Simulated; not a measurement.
# Te4Rh6, PBE: a self-consistent calculation at fixed positions

Program: an electronic-structure code (development build), plane waves with its own PAW datasets. The cell is strained, with displaced atoms. It was generated, and needn't be a real material.

## Input

Lengths are in Å, energies in eV and positions fractional. Keys for the starting density, mixing and convergence are left out.

```yaml
crystal:
  lattice:
    - [-7.881256, 0.056331, 0.085625]
    - [-0.041143, -0.032507, 3.63201]
    - [-0.066133, 6.171747, 1.761287]
  atoms:
    - { symbol: Te, position: [0.763485, 0.218016, 0.453872] }
    - { symbol: Te, position: [0.19884, 0.765397, 0.514642] }
    - { symbol: Rh, position: [0.944831, 0.661445, 0.674456] }
    - { symbol: Rh, position: [0.027961, 0.251738, 0.321055] }
    - { symbol: Rh, position: [0.424128, 0.317686, 0.371225] }
    - { symbol: Rh, position: [0.564647, 0.724656, 0.711482] }
    - { symbol: Te, position: [0.008609, 0.916904, 0.02229] }
    - { symbol: Te, position: [0.490221, 0.985857, 0.001606] }
    - { symbol: Rh, position: [0.737468, 0.443378, 0.032386] }
    - { symbol: Rh, position: [0.254332, 0.467584, 0.866356] }
kpoints:
  mp_grid: { grid: [3, 5, 3], shift: [0.5, 0.5, 0.5] }
magnetization:
  spin_polarized: false
scf:
  occupations: { method: methfessel_paxton, width: 0.1616 }
  lower_state_search: "off"
hamiltonian:
  pseudopotentials: { kind: paw }
  xc: pbe
basis:
  ecutwfc: 420
```

## Result

- Free energy: -66333.9674 eV per cell, -6633.3967 eV per atom (its zero depends on the PAW datasets)
- Energy extrapolated to zero smearing: -66333.9677 eV per cell
- Valence electrons: 166
- k-points at the start of the run: 23
- Spin: not polarised

Electrons near each atom are the smooth valence density's integral over a sphere (radii in Å: Te 1.40, Rh 1.40). The spheres may overlap, only waves up to 11 Å⁻¹ are summed, and the values aren't ionic charges.

| Atom | Electrons |
|---|---|
| Te 1 | 14.55 |
| Te 2 | 14.92 |
| Rh 3 | 16.74 |
| Rh 4 | 17.02 |
| Rh 5 | 16.19 |
| Rh 6 | 16.53 |
| Te 7 | 14.26 |
| Te 8 | 14.38 |
| Rh 9 | 16.48 |
| Rh 10 | 16.63 |

Long-wave Fourier components of the smooth valence density, as its integral over the cell times exp(-iG·r), in electrons:

| h k l | d, Å | Re | Im |
|---|---|---|---|
| 1 0 0 | 7.879 | 5.99 | 0.57 |
| 0 0 1 | 6.187 | -2.09 | 7.08 |
| 1 0 1 | 4.901 | -5.43 | -1.07 |
| 1 0 -1 | 4.831 | -8.13 | 10.7 |
| 2 0 0 | 3.940 | 15.0 | -1.07 |
| 0 1 0 | 3.501 | -13.6 | -1.20 |
| 0 1 1 | 3.467 | -36.9 | -6.97 |
| 2 0 1 | 3.346 | 8.26 | -7.81 |
| 2 0 -1 | 3.301 | -1.67 | 1.68 |
| 1 1 0 | 3.220 | 6.96 | 3.49 |
| 1 1 1 | 3.204 | -17.8 | -20.4 |
| 1 -1 0 | 3.179 | -6.07 | -3.46 |
| 1 -1 -1 | 3.144 | 12.0 | -3.16 |
| 0 0 2 | 3.093 | 21.4 | 12.7 |

This state isn't known to be the ground state.
